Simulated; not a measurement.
# HoTe, r2SCAN: a self-consistent calculation at fixed positions

Program: an electronic-structure code (development build), plane waves with its own PAW datasets. The cell is a known structure type with other elements put in, at an estimated volume. It was generated, and needn't be a real material.

## Input

Lengths are in Å, energies in eV and positions fractional. Keys for the starting density, mixing and convergence are left out.

```yaml
crystal:
  lattice:
    - [0.0, 3.08051, 3.08051]
    - [3.08051, 0.0, 3.08051]
    - [3.08051, 3.08051, 0.0]
  atoms:
    - { symbol: Ho, position: [0.0, 0.0, 0.0] }
    - { symbol: Te, position: [0.5, 0.5, 0.5] }
kpoints:
  mp_grid: { grid: [5, 5, 5], shift: [0.0, 0.0, 0.0] }
magnetization:
  spin_polarized: false
scf:
  occupations: { method: fermi_dirac }
  lower_state_search: "off"
hamiltonian:
  pseudopotentials: { kind: paw }
  xc: r2scan
basis:
  ecutwfc: 500
```

## Result

- Free energy: -18326.2705 eV per cell, -9163.1353 eV per atom (its zero depends on the PAW datasets)
- Energy extrapolated to zero smearing: -18326.0688 eV per cell
- Valence electrons: 37
- k-points at the start of the run: 10
- Spin: not polarised

Electrons near each atom are the smooth valence density's integral over a sphere (radii in Å: Ho 1.40, Te 1.40). The spheres may overlap, only waves up to 11 Å⁻¹ are summed, and the values aren't ionic charges.

| Atom | Electrons |
|---|---|
| Ho 1 | 18.96 |
| Te 2 | 14.34 |

Long-wave Fourier components of the smooth valence density, as its integral over the cell times exp(-iG·r), in electrons:

| h k l | d, Å | Re | Im |
|---|---|---|---|
| 0 0 1 | 3.557 | 4.24 | 0.00 |
| 0 1 0 | 3.557 | 4.24 | 0.00 |
| 1 0 0 | 3.557 | 4.24 | 0.00 |
| 1 1 1 | 3.557 | 4.24 | 0.00 |
| 0 1 1 | 3.080 | 23.5 | 0.00 |
| 1 0 1 | 3.080 | 23.5 | 0.00 |
| 1 1 0 | 3.080 | 23.5 | 0.00 |
| 0 1 -1 | 2.178 | 17.1 | 0.00 |
| 1 0 -1 | 2.178 | 17.1 | 0.00 |
| 1 1 2 | 2.178 | 17.1 | 0.00 |
| 1 2 1 | 2.178 | 17.1 | 0.00 |
| 1 -1 0 | 2.178 | 17.1 | 0.00 |
| 2 1 1 | 2.178 | 17.1 | 0.00 |
| 0 1 2 | 1.858 | 3.32 | 0.00 |

A later search on this cell and these settings reached a state 78 meV per atom lower, so the state above isn't the ground state.
